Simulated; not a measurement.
# Ta2O6Ag2, HSE06: a self-consistent calculation at fixed positions

Program: an electronic-structure code (development build), plane waves with its own PAW datasets. The cell is strained, with displaced atoms. It was generated, and needn't be a real material.

## Input

Lengths are in Å, energies in eV and positions fractional. Keys for the starting density, mixing and convergence are left out.

```yaml
crystal:
  lattice:
    - [5.505183, 0.039256, 0.029355]
    - [-2.718595, 4.784787, -0.055269]
    - [0.001614, -3.241704, 4.602129]
  atoms:
    - { symbol: Ta, position: [0.997415, 0.989111, 0.996691] }
    - { symbol: Ta, position: [0.511852, 0.00412, 0.499949] }
    - { symbol: O, position: [0.80082, 0.509963, 0.758356] }
    - { symbol: O, position: [0.238484, 0.057999, 0.753936] }
    - { symbol: O, position: [0.700883, 0.928838, 0.741719] }
    - { symbol: O, position: [0.745924, 0.948943, 0.257445] }
    - { symbol: O, position: [0.206427, 0.521649, 0.25508] }
    - { symbol: O, position: [0.315608, 0.05308, 0.250966] }
    - { symbol: Ag, position: [0.249933, 0.502649, 0.74715] }
    - { symbol: Ag, position: [0.738241, 0.489805, 0.242775] }
kpoints:
  mp_grid: { grid: [2, 3, 2], shift: [0, 0, 0] }
magnetization:
  spin_polarized: false
scf:
  occupations: { method: gaussian, width: 0.0207 }
hamiltonian:
  pseudopotentials: { kind: paw }
  xc: hse06
basis:
  ecutwfc: 420
```

## Result

The hybrid ran on the mesh above. Its free energy and density were then corrected to a 4×5×4 mesh, by adding the change that a PBE run showed between the two meshes.

- Free energy: -38461.7434 eV per cell, -3846.1743 eV per atom (its zero depends on the PAW datasets)
- Valence electrons: 100
- k-points at the start of the run: 8
- Spin: not polarised

Electrons near each atom are the smooth valence density's integral over a sphere (radii in Å: Ta 1.40, O 0.95, Ag 1.40). The spheres may overlap, only waves up to 11 Å⁻¹ are summed, and the values aren't ionic charges.

| Atom | Electrons |
|---|---|
| Ta 1 | 11.80 |
| Ta 2 | 11.87 |
| O 3 | 5.87 |
| O 4 | 5.79 |
| O 5 | 5.81 |
| O 6 | 5.84 |
| O 7 | 5.80 |
| O 8 | 5.81 |
| Ag 9 | 17.86 |
| Ag 10 | 17.87 |

Long-wave Fourier components of the smooth valence density, as its integral over the cell times exp(-iG·r), in electrons:

| h k l | d, Å | Re | Im |
|---|---|---|---|
| 0 0 1 | 4.574 | 0.10 | 0.18 |
| 0 1 -1 | 4.558 | 0.39 | 0.71 |
| 1 0 0 | 4.537 | -1.53 | 0.85 |
| 1 -1 0 | 4.462 | 0.53 | -0.06 |
| 1 -1 1 | 3.937 | -4.30 | -0.40 |
| 1 0 -1 | 3.935 | -4.00 | -2.26 |
| 0 1 0 | 3.904 | -4.36 | 1.03 |
| 0 1 -2 | 2.815 | 28.3 | -1.64 |
| 1 0 1 | 2.793 | 28.1 | 2.38 |
| 1 1 -1 | 2.785 | 25.6 | 0.53 |
| 1 -1 -1 | 2.757 | 27.7 | -4.15 |
| 2 -1 0 | 2.752 | 26.3 | 0.99 |
| 1 -2 1 | 2.751 | 26.0 | 0.22 |
| 1 -1 2 | 2.394 | -0.54 | 0.11 |

This state isn't known to be the ground state.
